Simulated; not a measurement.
# F, PBE: a self-consistent calculation at fixed positions

Program: an electronic-structure code (development build), plane waves with its own PAW datasets. The system is an isolated atom, molecule or cluster in a periodic box.

## Input

Lengths are in Å, energies in eV and positions fractional. Keys for the starting density, mixing and convergence are left out.

```yaml
crystal:
  lattice:
    - [6.283446, 0.0, 0.0]
    - [0.0, 9.195619, 0.0]
    - [0.0, 0.0, 5.282728]
  atoms:
    - { symbol: F, position: [0.304857, 0.199129, 0.349849] }
kpoints:
  mp_grid: { grid: [1, 1, 1], shift: [0.0, 0.0, 0.0] }
magnetization:
  spin_polarized: false
scf:
  occupations: { method: fermi_dirac }
  lower_state_search: "off"
hamiltonian:
  pseudopotentials: { kind: paw }
  xc: pbe
basis:
  ecutwfc: 420
```

## Result

- Free energy: -804.0222 eV per cell, -804.0222 eV per atom (its zero depends on the PAW datasets)
- Energy extrapolated to zero smearing: -803.8870 eV per cell
- Valence electrons: 7
- k-points at the start of the run: 1
- Spin: not polarised

Electrons near each atom are the smooth valence density's integral over a sphere (radii in Å: F 0.96). The spheres may overlap, only waves up to 11 Å⁻¹ are summed, and the values aren't ionic charges.

| Atom | Electrons |
|---|---|
| F 1 | 6.24 |

Long-wave Fourier components of the smooth valence density, as its integral over the cell times exp(-iG·r), in electrons:

| h k l | d, Å | Re | Im |
|---|---|---|---|
| 0 1 0 | 9.196 | 2.13 | -6.43 |
| 1 0 0 | 6.283 | -2.21 | -6.15 |
| 0 0 1 | 5.283 | -3.73 | -5.14 |
| 1 1 0 | 5.188 | -6.33 | 0.16 |
| 1 -1 0 | 5.188 | 4.98 | -3.90 |
| 0 2 0 | 4.598 | -4.94 | -3.67 |
| 0 1 1 | 4.581 | -5.86 | 1.86 |
| 0 1 -1 | 4.581 | 3.59 | 5.00 |
| 1 0 1 | 4.043 | -3.35 | 4.91 |
| 1 0 -1 | 4.043 | 5.71 | 1.66 |
| 1 2 0 | 3.711 | -1.68 | 5.52 |
| 1 -2 0 | 3.711 | 4.81 | 3.20 |
| 1 1 1 | 3.701 | 3.50 | 4.58 |
| 1 1 -1 | 3.701 | 3.27 | -4.75 |

This state isn't known to be the ground state.
